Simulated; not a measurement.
# Te4Zn4, r2SCAN: a self-consistent calculation at fixed positions

Program: an electronic-structure code (development build), plane waves with its own PAW datasets. The cell is strained, with displaced atoms. It was generated, and needn't be a real material.

## Input

Lengths are in Å, energies in eV and positions fractional. Keys for the starting density, mixing and convergence are left out.

```yaml
crystal:
  lattice:
    - [-3.016401, 6.01132, 3.022862]
    - [3.026228, -2.99269, 6.029612]
    - [3.003805, 2.993543, 0.011638]
  atoms:
    - { symbol: Te, position: [0.00074, 0.017974, 0.004241] }
    - { symbol: Te, position: [0.009893, 0.493634, 0.517493] }
    - { symbol: Te, position: [0.513456, 0.76095, 0.755759] }
    - { symbol: Te, position: [0.500435, 0.246036, 0.222067] }
    - { symbol: Zn, position: [0.247062, 0.386063, 0.864119] }
    - { symbol: Zn, position: [0.245904, 0.867669, 0.365952] }
    - { symbol: Zn, position: [0.750441, 0.123096, 0.631967] }
    - { symbol: Zn, position: [0.746002, 0.646273, 0.109696] }
kpoints:
  mp_grid: { grid: [3, 3, 5], shift: [0.0, 0.0, 0.0] }
magnetization:
  spin_polarized: false
scf:
  occupations: { method: gaussian, width: 0.0204 }
  lower_state_search: "off"
hamiltonian:
  pseudopotentials: { kind: paw }
  xc: r2scan
basis:
  ecutwfc: 500
```

## Result

- Free energy: -41283.0451 eV per cell, -5160.3806 eV per atom (its zero depends on the PAW datasets)
- Energy extrapolated to zero smearing: -41283.0444 eV per cell
- Valence electrons: 112
- k-points at the start of the run: 23
- Spin: not polarised

Electrons near each atom are the smooth valence density's integral over a sphere (radii in Å: Te 1.40, Zn 1.40). The spheres may overlap, only waves up to 11 Å⁻¹ are summed, and the values aren't ionic charges.

| Atom | Electrons |
|---|---|
| Te 1 | 14.05 |
| Te 2 | 14.05 |
| Te 3 | 14.07 |
| Te 4 | 14.04 |
| Zn 5 | 10.90 |
| Zn 6 | 10.84 |
| Zn 7 | 10.91 |
| Zn 8 | 10.86 |

Long-wave Fourier components of the smooth valence density, as the integral over the cell of the density times exp(-iG·r), in electrons:

| h k l | d, Å | Re | Im |
|---|---|---|---|
| 0 1 0 | 7.270 | 1.59 | -0.25 |
| 1 0 0 | 6.958 | 0.26 | 0.29 |
| 1 -1 0 | 5.525 | 0.20 | 4.98 |
| 1 1 0 | 4.643 | -2.20 | 0.73 |
| 1 0 1 | 4.057 | -4.43 | 2.68 |
| 0 0 1 | 4.056 | 3.39 | 2.21 |
| 0 2 0 | 3.635 | -1.97 | -0.43 |
| 0 1 1 | 3.630 | 1.72 | -3.29 |
| 1 -1 1 | 3.611 | -0.13 | -2.27 |
| 2 0 0 | 3.479 | 6.01 | -4.49 |
| 1 1 1 | 3.478 | 5.68 | -3.75 |
| 1 -2 0 | 3.477 | 6.33 | -2.37 |
| 0 1 -1 | 3.460 | 6.21 | 1.64 |
| 2 -1 0 | 3.373 | -1.42 | 4.65 |

This state isn't known to be the ground state.
